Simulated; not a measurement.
# FeSr15S16, r2SCAN +U: a self-consistent calculation at fixed positions

Program: an electronic-structure code (development build), plane waves with its own PAW datasets. The cell is a crystal's, with a point defect. It was generated, and needn't be a real material.

## Input

Lengths are in Å, energies in eV and positions fractional. Keys for the starting density, mixing and convergence are left out.

```yaml
crystal:
  lattice:
    - [-6.02077997, 6.02077997, 6.02077997]
    - [6.02077997, -6.02077997, 6.02077997]
    - [6.02077997, 6.02077997, -6.02077997]
  atoms:
    - { symbol: Fe, position: [0.0, 0.0, 0.0], spin: 4.0 }
    - { symbol: Sr, position: [0.0, 0.25, 0.75] }
    - { symbol: Sr, position: [0.0, 0.5, 0.5] }
    - { symbol: Sr, position: [0.0, 0.75, 0.25] }
    - { symbol: Sr, position: [0.25, 0.0, 0.75] }
    - { symbol: Sr, position: [0.25, 0.25, 0.5] }
    - { symbol: Sr, position: [0.25, 0.5, 0.25] }
    - { symbol: Sr, position: [0.25, 0.75, 0.0] }
    - { symbol: Sr, position: [0.5, 0.0, 0.5] }
    - { symbol: Sr, position: [0.5, 0.25, 0.25] }
    - { symbol: Sr, position: [0.5, 0.5, 0.0] }
    - { symbol: Sr, position: [0.5, 0.75, 0.75] }
    - { symbol: Sr, position: [0.75, 0.0, 0.25] }
    - { symbol: Sr, position: [0.75, 0.25, 0.0] }
    - { symbol: Sr, position: [0.75, 0.5, 0.75] }
    - { symbol: Sr, position: [0.75, 0.75, 0.5] }
    - { symbol: S, position: [0.5, 0.5, 0.5] }
    - { symbol: S, position: [0.5, 0.75, 0.25] }
    - { symbol: S, position: [0.5, 0.0, 0.0] }
    - { symbol: S, position: [0.5, 0.25, 0.75] }
    - { symbol: S, position: [0.75, 0.5, 0.25] }
    - { symbol: S, position: [0.742343954, 0.742343954, 0.0] }
    - { symbol: S, position: [0.742343954, 0.0, 0.742343954] }
    - { symbol: S, position: [0.75, 0.25, 0.5] }
    - { symbol: S, position: [0.0, 0.5, 0.0] }
    - { symbol: S, position: [0.0, 0.742343954, 0.742343954] }
    - { symbol: S, position: [0.0, 0.0, 0.5] }
    - { symbol: S, position: [0.0, 0.257656046, 0.257656046] }
    - { symbol: S, position: [0.25, 0.5, 0.75] }
    - { symbol: S, position: [0.25, 0.75, 0.5] }
    - { symbol: S, position: [0.257656046, 0.0, 0.257656046] }
    - { symbol: S, position: [0.257656046, 0.257656046, 0.0] }
kpoints:
  mp_grid: { grid: [2, 2, 2], shift: [0.0, 0.0, 0.0] }
magnetization:
  spin_polarized: true
scf:
  occupations: { method: fermi_dirac }
hamiltonian:
  pseudopotentials: { kind: paw }
  xc: r2scan
  hubbard:
    projectors: all-electron-ortho-atomic
    sites: [{ species: Fe, l: d, u_eff: 4.15 }]
basis:
  ecutwfc: 500
total_charge: 2
```

## Result

- Free energy: -72388.5045 eV per cell, -2262.1408 eV per atom (its zero depends on the PAW datasets)
- Energy extrapolated to zero smearing: -72388.2806 eV per cell
- Valence electrons: 260
- k-points at the start of the run: 8 (the crystal's symmetry wasn't imposed)
- Spin: collinear

Electrons near each atom are the smooth valence density's integral over a sphere (radii in Å: Fe 1.40, Sr 1.40, S 1.32). The spheres may overlap, only waves up to 11 Å⁻¹ are summed, and the values aren't ionic charges. The spin moments are the program's own, from other spheres that don't overlap.

| Atom | Electrons | Spin moment, μB |
|---|---|---|
| Fe 1 | 14.36 | 3.90 |
| Sr 2 | 8.01 | 0.00 |
| Sr 3 | 8.03 | 0.00 |
| Sr 4 | 8.01 | 0.00 |
| Sr 5 | 8.01 | 0.00 |
| Sr 6 | 8.01 | 0.00 |
| Sr 7 | 8.01 | 0.00 |
| Sr 8 | 8.01 | 0.00 |
| Sr 9 | 8.03 | 0.00 |
| Sr 10 | 8.01 | 0.00 |
| Sr 11 | 8.03 | 0.00 |
| Sr 12 | 8.01 | 0.00 |
| Sr 13 | 8.01 | 0.00 |
| Sr 14 | 8.01 | 0.00 |
| Sr 15 | 8.01 | 0.00 |
| Sr 16 | 8.01 | 0.00 |
| S 17 | 5.35 | 0.00 |
| S 18 | 5.34 | -0.01 |
| S 19 | 5.35 | 0.00 |
| S 20 | 5.34 | -0.01 |
| S 21 | 5.34 | -0.01 |
| S 22 | 5.31 | -0.01 |
| S 23 | 5.30 | -0.02 |
| S 24 | 5.34 | -0.01 |
| S 25 | 5.35 | 0.00 |
| S 26 | 5.30 | -0.02 |
| S 27 | 5.35 | 0.00 |
| S 28 | 5.30 | -0.02 |
| S 29 | 5.34 | -0.01 |
| S 30 | 5.34 | -0.01 |
| S 31 | 5.30 | -0.02 |
| S 32 | 5.31 | -0.01 |

Eigenvalues of the Hubbard occupation matrices (spin up; spin down):

- Fe 1 3d: 1.00 1.00 1.00 1.00 1.00; 0.01 0.01 0.04 0.08 1.00

Long-wave Fourier components of the smooth valence density, as its integral over the cell times exp(-iG·r), in electrons:

| h k l | d, Å | Re | Im |
|---|---|---|---|
| 0 0 1 | 8.515 | 5.16 | 0.00 |
| 0 1 0 | 8.515 | 5.17 | 0.00 |
| 0 1 -1 | 8.515 | 5.17 | 0.00 |
| 1 0 0 | 8.515 | 5.17 | 0.00 |
| 1 0 -1 | 8.515 | 5.17 | 0.00 |
| 1 -1 0 | 8.515 | 5.16 | 0.00 |
| 1 1 -1 | 6.021 | 6.45 | 0.00 |
| 1 -1 1 | 6.021 | 6.42 | 0.00 |
| 1 -1 -1 | 6.021 | 6.42 | 0.00 |
| 0 1 1 | 4.916 | 5.68 | 0.00 |
| 0 1 -2 | 4.916 | 5.68 | 0.00 |
| 0 2 -1 | 4.916 | 5.70 | 0.00 |
| 1 0 1 | 4.916 | 5.68 | 0.00 |
| 1 0 -2 | 4.916 | 5.68 | 0.00 |

This state isn't known to be the ground state.
